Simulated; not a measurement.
# CmAs, PBE +U: a self-consistent calculation at fixed positions

Program: an electronic-structure code (development build), plane waves with its own PAW datasets. The cell is a known structure type with other elements put in, at an estimated volume. It was generated, and needn't be a real material.

## Input

Lengths are in Å, energies in eV and positions fractional. Keys for the starting density, mixing and convergence are left out.

```yaml
crystal:
  lattice:
    - [0.0, 2.92113191, 2.92113191]
    - [2.92113191, 0.0, 2.92113191]
    - [2.92113191, 2.92113191, 0.0]
  atoms:
    - { symbol: Cm, position: [0.0, 0.0, 0.0], spin: 7.0 }
    - { symbol: As, position: [0.5, 0.5, 0.5] }
kpoints:
  mp_grid: { grid: [5, 5, 5], shift: [0.0, 0.0, 0.0] }
magnetization:
  spin_polarized: true
scf:
  occupations: { method: fermi_dirac }
hamiltonian:
  pseudopotentials: { kind: paw }
  xc: pbe
  hubbard:
    projectors: all-electron-ortho-atomic
    sites: [{ species: Cm, l: f, u_eff: 6.57 }]
basis:
  ecutwfc: 420
```

## Result

- Free energy: -21052.6448 eV per cell, -10526.3224 eV per atom (its zero depends on the PAW datasets)
- Energy extrapolated to zero smearing: -21052.6362 eV per cell
- Valence electrons: 33
- k-points at the start of the run: 10
- Spin: collinear
- Total spin moment of the cell: about 7.0 μB

Electrons near each atom are the smooth valence density's integral over a sphere (radii in Å: Cm 1.40, As 1.40). The spheres may overlap, only waves up to 11 Å⁻¹ are summed, and the values aren't ionic charges. The spin moments are the program's own, from other spheres that don't overlap.

| Atom | Electrons | Spin moment, μB |
|---|---|---|
| Cm 1 | 15.35 | 6.83 |
| As 2 | 14.32 | -0.14 |

Eigenvalues of the Hubbard occupation matrices (spin up; spin down):

- Cm 1 5f: 1.00 1.00 1.00 1.00 1.00 1.00 1.00; 0.00 0.01 0.01 0.01 0.01 0.01 0.01

Long-wave Fourier components of the smooth valence density, as its integral over the cell times exp(-iG·r), in electrons:

| h k l | d, Å | Re | Im |
|---|---|---|---|
| 0 0 1 | 3.373 | -0.27 | 0.00 |
| 0 1 0 | 3.373 | -0.27 | 0.00 |
| 1 0 0 | 3.373 | -0.27 | 0.00 |
| 1 1 1 | 3.373 | -0.27 | 0.00 |
| 0 1 1 | 2.921 | 19.2 | 0.00 |
| 1 0 1 | 2.921 | 19.2 | 0.00 |
| 1 1 0 | 2.921 | 19.2 | 0.00 |
| 1 2 1 | 2.066 | 13.1 | 0.00 |
| 2 1 1 | 2.066 | 13.1 | 0.00 |
| 0 1 -1 | 2.066 | 13.1 | 0.00 |
| 1 0 -1 | 2.066 | 13.1 | 0.00 |
| 1 1 2 | 2.066 | 13.1 | 0.00 |
| 1 -1 0 | 2.066 | 13.1 | 0.00 |
| 0 1 2 | 1.762 | -1.93 | 0.00 |

This state isn't known to be the ground state. An open f shell has many self-consistent states, and a run often ends in a higher one.
